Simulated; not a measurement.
# As6Ca2, PBE: a self-consistent calculation at fixed positions

Program: an electronic-structure code (development build), plane waves with its own PAW datasets. The cell is a crystal's, with a point defect. It was generated, and needn't be a real material.

## Input

Lengths are in Å, energies in eV and positions fractional. Keys for the starting density, mixing and convergence are left out.

```yaml
crystal:
  lattice:
    - [5.601334, -0.065928, -0.074332]
    - [1.314681, 5.569897, -0.008375]
    - [0.860783, 1.786016, 5.497681]
  atoms:
    - { symbol: As, position: [0.284212, 0.380143, 0.354605] }
    - { symbol: Ca, position: [0.701673, 0.631856, 0.653806] }
    - { symbol: As, position: [0.016944, 0.214076, 0.991054] }
    - { symbol: As, position: [0.960424, 0.803316, 0.065463] }
    - { symbol: As, position: [0.110105, 0.866644, 0.548519] }
    - { symbol: As, position: [0.823986, 0.229614, 0.449951] }
    - { symbol: Ca, position: [0.4301, 0.187653, 0.901494] }
    - { symbol: As, position: [0.628831, 0.777241, 0.081351] }
kpoints:
  mp_grid: { grid: [4, 4, 3], shift: [0.0, 0.0, 0.0] }
magnetization:
  spin_polarized: false
scf:
  occupations: { method: fermi_dirac }
  lower_state_search: "off"
hamiltonian:
  pseudopotentials: { kind: paw }
  xc: pbe
basis:
  ecutwfc: 420
```

## Result

- Free energy: -32766.1219 eV per cell, -4095.7652 eV per atom (its zero depends on the PAW datasets)
- Energy extrapolated to zero smearing: -32766.0610 eV per cell
- Valence electrons: 110
- k-points at the start of the run: 26
- Spin: not polarised

Electrons near each atom are the smooth valence density's integral over a sphere (radii in Å: As 1.40, Ca 1.40). The spheres may overlap, only waves up to 11 Å⁻¹ are summed, and the values aren't ionic charges.

| Atom | Electrons |
|---|---|
| As 1 | 13.74 |
| Ca 2 | 8.55 |
| As 3 | 14.28 |
| As 4 | 14.87 |
| As 5 | 14.07 |
| As 6 | 14.10 |
| Ca 7 | 9.01 |
| As 8 | 15.07 |

Long-wave Fourier components of the smooth valence density, as its integral over the cell times exp(-iG·r), in electrons:

| h k l | d, Å | Re | Im |
|---|---|---|---|
| 0 0 1 | 5.506 | 5.65 | -10.1 |
| 1 0 0 | 5.456 | 20.1 | 6.07 |
| 0 1 0 | 5.307 | 7.97 | -1.22 |
| 0 1 1 | 4.604 | 7.27 | 12.8 |
| 1 1 0 | 4.219 | 0.53 | -0.01 |
| 1 0 1 | 4.006 | -3.00 | 4.91 |
| 1 1 1 | 3.966 | -15.9 | -0.19 |
| 1 0 -1 | 3.757 | 0.75 | 8.65 |
| 1 -1 0 | 3.492 | 22.4 | 2.46 |
| 0 1 -1 | 3.337 | 10.2 | 4.14 |
| 1 -1 -1 | 3.195 | -1.24 | 11.4 |
| 1 1 -1 | 2.952 | -31.2 | -6.56 |
| 0 1 2 | 2.830 | 55.4 | -9.23 |
| 0 0 2 | 2.753 | 33.9 | -4.75 |

This state isn't known to be the ground state.
